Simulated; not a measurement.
# Li2Yb2F8, PBE: a self-consistent calculation at fixed positions

Program: an electronic-structure code (development build), plane waves with its own PAW datasets. The cell is a slab in vacuum. It was generated, and needn't be a real material.

## Input

Lengths are in Å, energies in eV and positions fractional. Keys for the starting density, mixing and convergence are left out.

```yaml
crystal:
  lattice:
    - [10.43452, 0.0, 0.0]
    - [0.01533, -5.096044, 0.0]
    - [0.0, 0.0, 18.91832371]
  atoms:
    - { symbol: Li, position: [0.052704, 0.387781, 0.46008511] }
    - { symbol: Li, position: [0.812458, 0.825903, 0.46002694] }
    - { symbol: Yb, position: [0.563824, 0.332136, 0.44929985] }
    - { symbol: Yb, position: [0.30685, 0.860976, 0.46723036] }
    - { symbol: F, position: [0.385327, 0.487064, 0.52987634] }
    - { symbol: F, position: [0.63604, 0.531033, 0.54913678] }
    - { symbol: F, position: [0.885879, 0.641943, 0.54127943] }
    - { symbol: F, position: [0.144545, 0.617055, 0.51465134] }
    - { symbol: F, position: [0.971233, 0.193415, 0.53686474] }
    - { symbol: F, position: [0.720517, 0.114358, 0.49679815] }
    - { symbol: F, position: [0.456355, 0.029112, 0.510786] }
    - { symbol: F, position: [0.208992, 0.030409, 0.55070015] }
kpoints:
  mp_grid: { grid: [2, 4, 1], shift: [0.0, 0.5, 0.0] }
magnetization:
  spin_polarized: false
scf:
  occupations: { method: fermi_dirac }
  lower_state_search: "off"
hamiltonian:
  pseudopotentials: { kind: paw }
  xc: pbe
efield:
  axis: 3
  dipole_correction: true
basis:
  ecutwfc: 420
```

## Result

- Free energy: -34466.1260 eV per cell, -2872.1772 eV per atom (its zero depends on the PAW datasets)
- Energy extrapolated to zero smearing: -34465.7807 eV per cell
- Valence electrons: 110
- k-points at the start of the run: 4
- Spin: not polarised

Electrons near each atom are the smooth valence density's integral over a sphere (radii in Å: Li 1.40, Yb 1.40, F 0.96). The spheres may overlap, only waves up to 11 Å⁻¹ are summed, and the values aren't ionic charges.

| Atom | Electrons |
|---|---|
| Li 1 | 3.06 |
| Li 2 | 2.92 |
| Yb 3 | 22.01 |
| Yb 4 | 22.28 |
| F 5 | 6.58 |
| F 6 | 6.52 |
| F 7 | 6.45 |
| F 8 | 6.62 |
| F 9 | 6.45 |
| F 10 | 6.65 |
| F 11 | 6.73 |
| F 12 | 6.57 |

Long-wave Fourier components of the smooth valence density, as the integral over the cell of the density times exp(-iG·r), in electrons:

| h k l | d, Å | Re | Im |
|---|---|---|---|
| 0 0 1 | 18.918 | -106 | -3.06 |
| 1 0 0 | 10.434 | -25.1 | -11.6 |
| 0 0 2 | 9.459 | 94.1 | 5.27 |
| 1 0 1 | 9.137 | 23.2 | 20.0 |
| 1 0 -1 | 9.137 | 24.3 | 3.08 |
| 1 0 2 | 7.008 | -19.1 | -26.8 |
| 1 0 -2 | 7.008 | -21.4 | 4.34 |
| 0 0 3 | 6.306 | -76.9 | -6.41 |
| 1 0 3 | 5.397 | 13.5 | 31.2 |
| 1 0 -3 | 5.397 | 17.0 | -9.78 |
| 2 0 0 | 5.217 | -1.90 | -0.83 |
| 0 1 0 | 5.096 | 0.48 | -4.21 |
| 2 0 1 | 5.029 | 0.33 | -0.97 |
| 2 0 -1 | 5.029 | 4.03 | 1.58 |

This state isn't known to be the ground state.
